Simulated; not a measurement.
# Li2PbSiS4, LDA with spin-orbit coupling: a self-consistent calculation at fixed positions

Program: an electronic-structure code (development build), plane waves with its own PAW datasets. The cell is strained, with displaced atoms. It was generated, and needn't be a real material.

## Input

Lengths are in Å, energies in eV and positions fractional. Keys for the starting density, mixing and convergence are left out.

```yaml
crystal:
  lattice:
    - [-3.134859, 3.202485, 3.860167]
    - [3.127026, -3.219061, 3.867472]
    - [3.218934, 3.303135, -3.874017]
  atoms:
    - { symbol: Li, position: [0.735093, 0.243835, 0.505161] }
    - { symbol: Li, position: [0.242921, 0.749846, 0.531334] }
    - { symbol: Pb, position: [0.513419, 0.522723, 0.010038] }
    - { symbol: Si, position: [0.019826, 0.017775, 0.006281] }
    - { symbol: S, position: [0.337745, 0.344559, 0.388674] }
    - { symbol: S, position: [0.692004, 0.063305, 0.026279] }
    - { symbol: S, position: [0.009595, 0.982739, 0.642513] }
    - { symbol: S, position: [0.009841, 0.630582, 0.98317] }
kpoints:
  mp_grid: { grid: [4, 4, 4], shift: [0.0, 0.5, 0.0] }
magnetization:
  noncollinear: true
  spin_orbit: true
scf:
  occupations: { method: fermi_dirac }
hamiltonian:
  pseudopotentials: { kind: paw_fr }
  xc: lda
basis:
  ecutwfc: 420
```

## Result

- Free energy: -16136.3301 eV per cell, -2017.0413 eV per atom (its zero depends on the PAW datasets)
- Energy extrapolated to zero smearing: -16136.3300 eV per cell
- Valence electrons: 48
- k-points at the start of the run: 32
- Spin: spinor wavefunctions, with every site's spin moment under 0.01 μB

Electrons near each atom are the smooth valence density's integral over a sphere (radii in Å: Li 1.40, Pb 1.40, Si 1.40, S 1.32). The spheres may overlap, only waves up to 11 Å⁻¹ are summed, and the values aren't ionic charges.

| Atom | Electrons |
|---|---|
| Li 1 | 2.87 |
| Li 2 | 2.94 |
| Pb 3 | 11.83 |
| Si 4 | 4.33 |
| S 5 | 5.49 |
| S 6 | 5.46 |
| S 7 | 5.46 |
| S 8 | 5.34 |

Long-wave Fourier components of the smooth valence density, as its integral over the cell times exp(-iG·r), in electrons:

| h k l | d, Å | Re | Im |
|---|---|---|---|
| 0 1 -1 | 4.986 | -4.35 | 0.71 |
| 1 0 0 | 4.966 | -3.31 | 0.42 |
| 1 0 -1 | 4.908 | -5.14 | 1.19 |
| 0 1 0 | 4.899 | -5.09 | -0.44 |
| 0 0 1 | 4.602 | 10.5 | 0.12 |
| 1 -1 0 | 4.483 | 10.2 | -0.05 |
| 1 1 -1 | 3.864 | 0.92 | -2.44 |
| 1 -1 1 | 3.252 | 5.79 | 0.46 |
| 1 -1 -1 | 3.172 | 3.59 | 1.52 |
| 1 1 -2 | 2.966 | 11.3 | 9.08 |
| 1 1 0 | 2.953 | 11.7 | 5.50 |
| 0 2 -1 | 2.929 | 11.4 | -9.98 |
| 2 0 -1 | 2.925 | 10.1 | -6.85 |
| 0 1 -2 | 2.740 | -8.26 | 4.82 |

This state isn't known to be the ground state.
